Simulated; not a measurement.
# SrFeO2, r2SCAN +U: a self-consistent calculation at fixed positions

Program: an electronic-structure code (development build), plane waves with its own PAW datasets. The cell is strained, with displaced atoms. It was generated, and needn't be a real material.

## Input

Lengths are in Å, energies in eV and positions fractional. Keys for the starting density, mixing and convergence are left out.

```yaml
crystal:
  lattice:
    - [4.132336, -0.102987, -0.011015]
    - [-0.102987, 3.964447, 0.000984]
    - [-0.00959, 0.000857, 3.510702]
  atoms:
    - { symbol: Sr, position: [0.465703, 0.514797, 0.487212] }
    - { symbol: Fe, position: [0.005434, 0.035764, 0.015943] }
    - { symbol: O, position: [0.482153, 0.999634, 0.95257] }
    - { symbol: O, position: [0.001488, 0.462888, 0.96926] }
kpoints:
  mp_grid: { grid: [4, 5, 5], shift: [0.5, 0.5, 0.0] }
magnetization:
  spin_polarized: true
scf:
  occupations: { method: fermi_dirac }
hamiltonian:
  pseudopotentials: { kind: paw }
  xc: r2scan
  hubbard:
    projectors: all-electron-ortho-atomic
    sites: [{ species: Fe, l: d, u_eff: 1.56 }]
basis:
  ecutwfc: 500
```

## Result

- Free energy: -9180.5060 eV per cell, -2295.1265 eV per atom (its zero depends on the PAW datasets)
- Energy extrapolated to zero smearing: -9180.5037 eV per cell
- Valence electrons: 38
- k-points at the start of the run: 50
- Spin: collinear
- Total spin moment of the cell: about 4.0 μB

Electrons near each atom are the smooth valence density's integral over a sphere (radii in Å: Sr 1.40, Fe 1.40, O 0.95). The spheres may overlap, only waves up to 11 Å⁻¹ are summed, and the values aren't ionic charges. The spin moments are the program's own, from other spheres that don't overlap.

| Atom | Electrons | Spin moment, μB |
|---|---|---|
| Sr 1 | 8.09 | 0.00 |
| Fe 2 | 16.04 | 3.07 |
| O 3 | 5.70 | 0.15 |
| O 4 | 5.79 | 0.16 |

Eigenvalues of the Hubbard occupation matrices (spin up; spin down):

- Fe 2 3d: 0.94 0.98 0.99 1.00 1.00; 0.05 0.09 0.13 0.22 0.83

Long-wave Fourier components of the smooth valence density, as the integral over the cell of the density times exp(-iG·r), in electrons:

| h k l | d, Å | Re | Im |
|---|---|---|---|
| 1 0 0 | 4.128 | 6.80 | -2.47 |
| 0 1 0 | 3.961 | 6.55 | -3.53 |
| 0 0 1 | 3.511 | 16.3 | 0.78 |
| 1 -1 0 | 2.933 | 6.44 | 4.13 |
| 1 1 0 | 2.788 | 6.19 | -3.79 |
| 1 0 -1 | 2.682 | 14.5 | 1.17 |
| 1 0 1 | 2.667 | 14.5 | -1.15 |
| 0 1 1 | 2.627 | 13.9 | -3.84 |
| 0 1 -1 | 2.627 | 14.0 | -3.33 |
| 1 -1 -1 | 2.256 | -0.72 | 4.17 |
| 1 -1 1 | 2.247 | -0.28 | -1.52 |
| 1 1 -1 | 2.187 | -0.60 | -1.04 |
| 1 1 1 | 2.180 | -0.52 | -6.50 |
| 2 0 0 | 2.064 | 17.3 | 1.08 |

This state isn't known to be the ground state.
